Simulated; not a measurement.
# B2Fe4, PBE: a self-consistent calculation at fixed positions

Program: an electronic-structure code (development build), plane waves with its own PAW datasets. The cell is disordered. It was generated, and needn't be a real material.

## Input

Lengths are in Å, energies in eV and positions fractional. Keys for the starting density, mixing and convergence are left out.

```yaml
crystal:
  lattice:
    - [4.006492, 0.848967, 0.160324]
    - [0.139764, 3.811964, 0.321541]
    - [-0.178718, -0.484832, 3.923314]
  atoms:
    - { symbol: B, position: [0.718614, 0.676848, 0.250377] }
    - { symbol: B, position: [0.738772, 0.796731, 0.739568] }
    - { symbol: Fe, position: [0.172042, 0.905735, 0.306291] }
    - { symbol: Fe, position: [0.868704, 0.270968, 0.890029] }
    - { symbol: Fe, position: [0.592761, 0.214508, 0.379597] }
    - { symbol: Fe, position: [0.277486, 0.580443, 0.796686] }
kpoints:
  mp_grid: { grid: [5, 5, 5], shift: [0.5, 0.5, 0.0] }
magnetization:
  spin_polarized: false
scf:
  occupations: { method: fermi_dirac }
  lower_state_search: "off"
hamiltonian:
  pseudopotentials: { kind: paw }
  xc: pbe
basis:
  ecutwfc: 420
```

## Result

- Free energy: -18230.9997 eV per cell, -3038.5000 eV per atom (its zero depends on the PAW datasets)
- Energy extrapolated to zero smearing: -18230.8517 eV per cell
- Valence electrons: 70
- k-points at the start of the run: 63
- Spin: not polarised

Electrons near each atom are the smooth valence density's integral over a sphere (radii in Å: B 1.15, Fe 1.40). The spheres may overlap, only waves up to 11 Å⁻¹ are summed, and the values aren't ionic charges.

| Atom | Electrons |
|---|---|
| B 1 | 3.04 |
| B 2 | 2.97 |
| Fe 3 | 16.14 |
| Fe 4 | 16.54 |
| Fe 5 | 16.53 |
| Fe 6 | 16.14 |

Long-wave Fourier components of the smooth valence density, as its integral over the cell times exp(-iG·r), in electrons:

| h k l | d, Å | Re | Im |
|---|---|---|---|
| 1 0 0 | 3.973 | 1.35 | -3.80 |
| 0 0 1 | 3.953 | -0.30 | -0.40 |
| 0 1 0 | 3.709 | 0.29 | -8.48 |
| 1 1 0 | 3.118 | 26.7 | 5.01 |
| 1 0 -1 | 2.833 | 9.88 | -2.59 |
| 1 0 1 | 2.772 | 10.3 | 6.46 |
| 0 1 -1 | 2.752 | -8.91 | 18.0 |
| 0 1 1 | 2.660 | -8.36 | -20.0 |
| 1 1 -1 | 2.504 | 2.58 | -8.24 |
| 1 -1 0 | 2.431 | -18.0 | -1.60 |
| 1 1 1 | 2.396 | -0.12 | -9.51 |
| 1 -1 1 | 2.079 | -25.0 | 11.4 |
| 1 -1 -1 | 2.062 | 21.8 | 15.5 |
| 2 0 0 | 1.986 | -10.8 | -3.69 |

This state isn't known to be the ground state.
